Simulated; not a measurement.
# Cr2FeMoO6, HSE06: a self-consistent calculation at fixed positions

Program: an electronic-structure code (development build), plane waves with its own PAW datasets. The cell is a known structure type with other elements put in, at an estimated volume. It was generated, and needn't be a real material.

## Input

Lengths are in Å, energies in eV and positions fractional. Keys for the starting density, mixing and convergence are left out.

```yaml
crystal:
  lattice:
    - [0.0, 3.453142, 3.453142]
    - [3.453142, 0.0, 3.453142]
    - [3.453142, 3.453142, 0.0]
  atoms:
    - { symbol: Cr, position: [0.25, 0.25, 0.25] }
    - { symbol: Cr, position: [0.75, 0.75, 0.75] }
    - { symbol: Fe, position: [0.5, 0.5, 0.5] }
    - { symbol: Mo, position: [0.0, 0.0, 0.0] }
    - { symbol: O, position: [0.7568, 0.2432, 0.2432] }
    - { symbol: O, position: [0.2432, 0.7568, 0.2432] }
    - { symbol: O, position: [0.2432, 0.7568, 0.7568] }
    - { symbol: O, position: [0.7568, 0.2432, 0.7568] }
    - { symbol: O, position: [0.2432, 0.2432, 0.7568] }
    - { symbol: O, position: [0.7568, 0.7568, 0.2432] }
kpoints:
  mp_grid: { grid: [3, 3, 3], shift: [0, 0, 0] }
magnetization:
  spin_polarized: false
scf:
  occupations: { method: fermi_dirac }
hamiltonian:
  pseudopotentials: { kind: paw }
  xc: hse06
basis:
  ecutwfc: 420
```

## Result

The hybrid ran on the mesh above. Its free energy and density were then corrected to a 5×5×5 mesh, by adding the change that a PBE run showed between the two meshes.

- Free energy: -19576.7468 eV per cell, -1957.6747 eV per atom (its zero depends on the PAW datasets)
- Valence electrons: 94
- k-points at the start of the run: 4
- Spin: not polarised

Electrons near each atom are the smooth valence density's integral over a sphere (radii in Å: Cr 1.40, Fe 1.40, Mo 1.40, O 0.95). The spheres may overlap, only waves up to 11 Å⁻¹ are summed, and the values aren't ionic charges.

| Atom | Electrons |
|---|---|
| Cr 1 | 12.83 |
| Cr 2 | 12.83 |
| Fe 3 | 19.10 |
| Mo 4 | 17.89 |
| O 5 | 6.13 |
| O 6 | 6.13 |
| O 7 | 6.13 |
| O 8 | 6.13 |
| O 9 | 6.13 |
| O 10 | 6.13 |

Long-wave Fourier components of the smooth valence density, as its integral over the cell times exp(-iG·r), in electrons:

| h k l | d, Å | Re | Im |
|---|---|---|---|
| 0 0 1 | 3.987 | -2.12 | 0.00 |
| 0 1 0 | 3.987 | -2.12 | 0.00 |
| 1 0 0 | 3.987 | -2.12 | 0.00 |
| 1 1 1 | 3.987 | -2.12 | 0.00 |
| 0 1 1 | 3.453 | 10.4 | 0.00 |
| 1 0 1 | 3.453 | 10.4 | 0.00 |
| 1 1 0 | 3.453 | 10.4 | 0.00 |
| 0 1 -1 | 2.442 | 24.4 | 0.00 |
| 1 0 -1 | 2.442 | 24.4 | 0.00 |
| 1 1 2 | 2.442 | 24.4 | 0.00 |
| 1 2 1 | 2.442 | 24.4 | 0.00 |
| 1 -1 0 | 2.442 | 24.4 | 0.00 |
| 2 1 1 | 2.442 | 24.4 | 0.00 |
| 0 1 2 | 2.082 | -4.42 | 0.00 |

This state isn't known to be the ground state.
